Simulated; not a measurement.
# InP, B3LYP: a self-consistent calculation at fixed positions

Program: an electronic-structure code (development build), plane waves with its own PAW datasets. The system is an isolated atom, molecule or cluster in a periodic box.

## Input

Lengths are in Å, energies in eV and positions fractional. Keys for the starting density, mixing and convergence are left out.

```yaml
crystal:
  lattice:
    - [11.56753, 0.0, 0.0]
    - [0.0, 11.56753, 0.0]
    - [0.0, 0.0, 11.56753]
  atoms:
    - { symbol: In, position: [0.5, 0.5, 0.336445523], spin: 1.0 }
    - { symbol: P, position: [0.5, 0.5, 0.663554477], spin: -1.0 }
kpoints:
  mp_grid: { grid: [1, 1, 1], shift: [0, 0, 0] }
magnetization:
  spin_polarized: true
scf:
  occupations: { method: fermi_dirac }
hamiltonian:
  pseudopotentials: { kind: paw }
  xc: b3lyp
basis:
  ecutwfc: 420
```

## Result

- Free energy: -6368.0299 eV per cell, -3184.0149 eV per atom (its zero depends on the PAW datasets)
- Valence electrons: 18
- k-points at the start of the run: 1
- Spin: collinear
- Total spin moment of the cell: about -2.0 μB

Electrons near each atom are the smooth valence density's integral over a sphere (radii in Å: In 1.40, P 1.39). The spheres may overlap, only waves up to 11 Å⁻¹ are summed, and the values aren't ionic charges. The spin moments are the program's own, from other spheres that don't overlap.

| Atom | Electrons | Spin moment, μB |
|---|---|---|
| In 1 | 11.17 | 0.15 |
| P 2 | 3.81 | -1.88 |

Long-wave Fourier components of the smooth valence density, as its integral over the cell times exp(-iG·r), in electrons:

| h k l | d, Å | Re | Im |
|---|---|---|---|
| 0 0 1 | 11.568 | -8.76 | -6.10 |
| 0 1 0 | 11.568 | -17.1 | 0.00 |
| 1 0 0 | 11.568 | -17.1 | 0.00 |
| 0 1 1 | 8.180 | 8.33 | 6.03 |
| 0 1 -1 | 8.180 | 8.33 | -6.03 |
| 1 0 1 | 8.180 | 8.33 | 6.03 |
| 1 0 -1 | 8.180 | 8.33 | -6.03 |
| 1 1 0 | 8.180 | 16.2 | 0.00 |
| 1 -1 0 | 8.180 | 16.2 | 0.00 |
| 1 1 1 | 6.678 | -7.94 | -5.97 |
| 1 1 -1 | 6.678 | -7.94 | 5.97 |
| 1 -1 1 | 6.678 | -7.94 | -5.97 |
| 1 -1 -1 | 6.678 | -7.94 | 5.97 |
| 0 0 2 | 5.784 | -6.63 | 5.92 |

This state isn't known to be the ground state.
